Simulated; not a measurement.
# I3CsSn, PBE: a self-consistent calculation at fixed positions

Program: an electronic-structure code (development build), plane waves with its own PAW datasets. The cell is a known structure type with other elements put in, at an estimated volume. It was generated, and needn't be a real material.

## Input

Lengths are in Å, energies in eV and positions fractional. Keys for the starting density, mixing and convergence are left out.

```yaml
crystal:
  lattice:
    - [4.252192, 2.455, 3.598455]
    - [-4.252192, 2.455, 3.598455]
    - [0.0, -4.91001, 3.598455]
  atoms:
    - { symbol: I, position: [0.50693, 0.99874, 0.50693] }
    - { symbol: I, position: [0.50693, 0.50693, 0.99874] }
    - { symbol: I, position: [0.99874, 0.50693, 0.50693] }
    - { symbol: Cs, position: [0.01, 0.01, 0.01] }
    - { symbol: Sn, position: [0.53943, 0.53943, 0.53943] }
kpoints:
  mp_grid: { grid: [3, 3, 3], shift: [0.5, 0.5, 0.5] }
magnetization:
  spin_polarized: false
scf:
  occupations: { method: fermi_dirac, width: 0.0131 }
  lower_state_search: "off"
hamiltonian:
  pseudopotentials: { kind: paw }
  xc: pbe
basis:
  ecutwfc: 420
```

## Result

- Free energy: -34237.9473 eV per cell, -6847.5895 eV per atom (its zero depends on the PAW datasets)
- Energy extrapolated to zero smearing: -34237.9473 eV per cell
- Valence electrons: 74
- k-points at the start of the run: 6
- Spin: not polarised

Electrons near each atom are the smooth valence density's integral over a sphere (radii in Å: I 1.40, Cs 1.40, Sn 1.40). The spheres may overlap, only waves up to 11 Å⁻¹ are summed, and the values aren't ionic charges.

| Atom | Electrons |
|---|---|
| I 1 | 15.14 |
| I 2 | 15.14 |
| I 3 | 15.14 |
| Cs 4 | 6.67 |
| Sn 5 | 12.19 |

Long-wave Fourier components of the smooth valence density, as its integral over the cell times exp(-iG·r), in electrons:

| h k l | d, Å | Re | Im |
|---|---|---|---|
| 0 1 0 | 6.084 | -19.7 | 3.88 |
| 1 0 0 | 6.084 | -19.7 | 3.88 |
| 0 0 1 | 6.084 | -19.7 | 3.88 |
| 0 1 1 | 4.354 | 1.08 | -5.75 |
| 1 0 1 | 4.354 | 1.08 | -5.75 |
| 1 1 0 | 4.354 | 1.08 | -5.75 |
| 0 1 -1 | 4.252 | 2.32 | 0.00 |
| 1 0 -1 | 4.252 | 2.32 | 0.00 |
| 1 -1 0 | 4.252 | 2.32 | 0.00 |
| 1 1 1 | 3.599 | 32.0 | 2.74 |
| 1 1 -1 | 3.485 | 29.2 | 1.08 |
| 1 -1 1 | 3.485 | 29.2 | 1.08 |
| 1 -1 -1 | 3.485 | 29.2 | -1.08 |
| 0 2 0 | 3.042 | 41.0 | -5.85 |

This state isn't known to be the ground state.
